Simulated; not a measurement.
# Nd2Li6, r2SCAN +U: a self-consistent calculation at fixed positions

Program: an electronic-structure code (development build), plane waves with its own PAW datasets. The cell is a known structure type with other elements put in, at an estimated volume. It was generated, and needn't be a real material.

## Input

Lengths are in Å, energies in eV and positions fractional. Keys for the starting density, mixing and convergence are left out.

```yaml
crystal:
  lattice:
    - [4.01645173, 0.0, 4.01645173]
    - [0.0, 4.01645173, 0.0]
    - [4.01645173, 0.0, -4.01645173]
  atoms:
    - { symbol: Nd, position: [0.0, 0.0, 0.0] }
    - { symbol: Nd, position: [0.5, 0.0, 0.5] }
    - { symbol: Li, position: [0.25, 0.5, 0.75] }
    - { symbol: Li, position: [0.75, 0.5, 0.25] }
    - { symbol: Li, position: [0.0, 0.0, 0.5] }
    - { symbol: Li, position: [0.5, 0.0, 0.0] }
    - { symbol: Li, position: [0.25, 0.5, 0.25] }
    - { symbol: Li, position: [0.75, 0.5, 0.75] }
kpoints:
  mp_grid: { grid: [3, 5, 3], shift: [0.0, 0.5, 0.0] }
magnetization:
  spin_polarized: true
scf:
  occupations: { method: fermi_dirac }
hamiltonian:
  pseudopotentials: { kind: paw }
  xc: r2scan
  hubbard:
    projectors: all-electron-ortho-atomic
    sites: [{ species: Nd, l: f, u_eff: 2.33 }]
basis:
  ecutwfc: 500
```

## Result

- Free energy: -15915.9831 eV per cell, -1989.4979 eV per atom (its zero depends on the PAW datasets)
- Energy extrapolated to zero smearing: -15915.9079 eV per cell
- Valence electrons: 46
- k-points at the start of the run: 23 (the crystal's symmetry wasn't imposed)
- Spin: collinear
- Total spin moment of the cell: about 11.3 μB

Electrons near each atom are the smooth valence density's integral over a sphere (radii in Å: Nd 1.40, Li 1.40). The spheres may overlap, only waves up to 11 Å⁻¹ are summed, and the values aren't ionic charges. The spin moments are the program's own, from other spheres that don't overlap.

| Atom | Electrons | Spin moment, μB |
|---|---|---|
| Nd 1 | 11.72 | 3.69 |
| Nd 2 | 11.72 | 3.69 |
| Li 3 | 2.95 | 0.25 |
| Li 4 | 2.95 | 0.25 |
| Li 5 | 2.95 | 0.25 |
| Li 6 | 2.95 | 0.25 |
| Li 7 | 2.95 | 0.25 |
| Li 8 | 2.95 | 0.25 |

Long-wave Fourier components of the smooth valence density, as its integral over the cell times exp(-iG·r), in electrons:

| h k l | d, Å | Re | Im |
|---|---|---|---|
| 0 1 0 | 4.016 | 13.2 | 0.00 |
| 1 0 1 | 4.016 | 13.2 | 0.00 |
| 1 0 -1 | 4.016 | 13.2 | 0.00 |
| 0 0 2 | 2.840 | 8.56 | 0.00 |
| 1 1 1 | 2.840 | 8.57 | 0.00 |
| 1 1 -1 | 2.840 | 8.57 | 0.00 |
| 1 -1 1 | 2.840 | 8.57 | 0.00 |
| 1 -1 -1 | 2.840 | 8.57 | 0.00 |
| 2 0 0 | 2.840 | 8.56 | 0.00 |
| 0 1 2 | 2.319 | 18.1 | 0.00 |
| 0 1 -2 | 2.319 | 18.1 | 0.00 |
| 2 1 0 | 2.319 | 18.1 | 0.00 |
| 2 -1 0 | 2.319 | 18.1 | 0.00 |
| 0 2 0 | 2.008 | 15.4 | 0.00 |

This state isn't known to be the ground state. An open f shell has many self-consistent states, and a run often ends in a higher one.
